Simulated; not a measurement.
# Au5Ca, r2SCAN: a self-consistent calculation at fixed positions

Program: an electronic-structure code (development build), plane waves with its own PAW datasets. The cell is a known structure type with other elements put in, then strained and with its atoms displaced. It was generated, and needn't be a real material.

## Input

Lengths are in Å, energies in eV and positions fractional. Keys for the starting density, mixing and convergence are left out.

```yaml
crystal:
  lattice:
    - [5.452224, 0.038848, 0.025836]
    - [-2.692468, 4.688397, -0.007594]
    - [0.021198, 0.005044, 4.443973]
  atoms:
    - { symbol: Au, position: [0.341561, 0.660528, 0.991896] }
    - { symbol: Au, position: [0.670491, 0.329479, 0.008671] }
    - { symbol: Ca, position: [0.996701, 0.990281, 0.99876] }
    - { symbol: Au, position: [0.510167, 0.008162, 0.509085] }
    - { symbol: Au, position: [0.495653, 0.490928, 0.502964] }
    - { symbol: Au, position: [0.008012, 0.502169, 0.518924] }
kpoints:
  mp_grid: { grid: [4, 4, 4], shift: [0.5, 0.5, 0.0] }
magnetization:
  spin_polarized: false
scf:
  occupations: { method: fermi_dirac, width: 0.0565 }
  lower_state_search: "off"
hamiltonian:
  pseudopotentials: { kind: paw }
  xc: r2scan
basis:
  ecutwfc: 500
```

## Result

- Free energy: -67641.4082 eV per cell, -11273.5680 eV per atom (its zero depends on the PAW datasets)
- Energy extrapolated to zero smearing: -67641.3997 eV per cell
- Valence electrons: 105
- k-points at the start of the run: 32
- Spin: not polarised

Electrons near each atom are the smooth valence density's integral over a sphere (radii in Å: Au 1.40, Ca 1.40). The spheres may overlap, only waves up to 11 Å⁻¹ are summed, and the values aren't ionic charges.

| Atom | Electrons |
|---|---|
| Au 1 | 18.07 |
| Au 2 | 18.07 |
| Ca 3 | 8.35 |
| Au 4 | 18.09 |
| Au 5 | 18.12 |
| Au 6 | 18.08 |

Long-wave Fourier components of the smooth valence density, as the integral over the cell of the density times exp(-iG·r), in electrons:

| h k l | d, Å | Re | Im |
|---|---|---|---|
| 1 0 0 | 4.747 | -23.9 | 0.55 |
| 0 1 0 | 4.707 | -23.7 | -1.50 |
| 1 -1 0 | 4.689 | -22.8 | 1.04 |
| 0 0 1 | 4.444 | -7.72 | 2.93 |
| 1 0 1 | 3.260 | 6.87 | 1.36 |
| 1 -1 1 | 3.237 | 5.06 | -1.45 |
| 0 1 1 | 3.235 | 4.57 | 0.18 |
| 1 0 -1 | 3.229 | 4.50 | 0.21 |
| 0 1 -1 | 3.228 | 6.77 | 2.11 |
| 1 -1 -1 | 3.214 | 7.43 | 2.16 |
| 1 1 0 | 2.737 | 15.8 | 3.11 |
| 2 -1 0 | 2.726 | 15.6 | -2.25 |
| 1 -2 0 | 2.703 | 15.5 | -2.37 |
| 2 0 0 | 2.374 | 22.9 | -0.73 |

This state isn't known to be the ground state.
